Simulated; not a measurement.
# CrCo4, a composed functional: a self-consistent calculation at fixed positions

Program: an electronic-structure code (development build), plane waves with its own PAW datasets. The cell is a known structure type with other elements put in, then strained and with its atoms displaced. It was generated, and needn't be a real material.

## Input

Lengths are in Å, energies in eV and positions fractional. Keys for the starting density, mixing and convergence are left out.

```yaml
crystal:
  lattice:
    - [-0.041744, 0.16896, 3.578219]
    - [2.927499, -2.863902, 1.620026]
    - [2.887956, 2.782616, -1.687022]
  atoms:
    - { symbol: Cr, position: [0.00262, 0.985314, 0.001373] }
    - { symbol: Co, position: [0.41436, 0.772289, 0.580036] }
    - { symbol: Co, position: [0.174331, 0.422165, 0.803153] }
    - { symbol: Co, position: [0.573827, 0.203557, 0.376299] }
    - { symbol: Co, position: [0.80868, 0.567547, 0.213893] }
kpoints:
  mp_grid: { grid: [6, 4, 5], shift: [0.5, 0.5, 0.5] }
magnetization:
  spin_polarized: false
scf:
  occupations: { method: fermi_dirac, width: 0.0997 }
  lower_state_search: "off"
hamiltonian:
  pseudopotentials: { kind: paw }
  xc:
    exchange: { pbe: { weight: 1.0, kappa: 0.548, mu: 0.1101 } }
    correlation: lda
basis:
  ecutwfc: 420
```

## Result

- Free energy: -23804.3510 eV per cell, -4760.8702 eV per atom (its zero depends on the PAW datasets)
- Energy extrapolated to zero smearing: -23804.1697 eV per cell
- Valence electrons: 82
- k-points at the start of the run: 60
- Spin: not polarised

Electrons near each atom are the smooth valence density's integral over a sphere (radii in Å: Cr 1.40, Co 1.39). The spheres may overlap, only waves up to 11 Å⁻¹ are summed, and the values aren't ionic charges.

| Atom | Electrons |
|---|---|
| Cr 1 | 13.53 |
| Co 2 | 16.85 |
| Co 3 | 16.87 |
| Co 4 | 16.89 |
| Co 5 | 16.93 |

Long-wave Fourier components of the smooth valence density, as its integral over the cell times exp(-iG·r), in electrons:

| h k l | d, Å | Re | Im |
|---|---|---|---|
| 0 1 0 | 4.159 | -8.56 | 0.67 |
| 0 0 1 | 4.051 | -3.75 | -3.67 |
| 1 0 0 | 3.172 | -2.40 | -0.44 |
| 1 0 -1 | 3.069 | 0.74 | -3.22 |
| 1 1 0 | 3.011 | -2.97 | -0.16 |
| 1 1 -1 | 2.918 | -0.84 | 2.65 |
| 0 1 1 | 2.906 | -4.86 | -3.32 |
| 0 1 -1 | 2.897 | 2.69 | -1.12 |
| 1 -1 0 | 2.213 | -5.67 | -0.26 |
| 1 -1 -1 | 2.179 | 46.6 | -2.74 |
| 1 0 1 | 2.159 | 47.0 | 3.31 |
| 1 1 1 | 2.108 | -2.86 | 1.65 |
| 0 2 0 | 2.079 | 1.01 | -0.68 |
| 1 0 -2 | 2.063 | -5.37 | -3.58 |

This state isn't known to be the ground state.
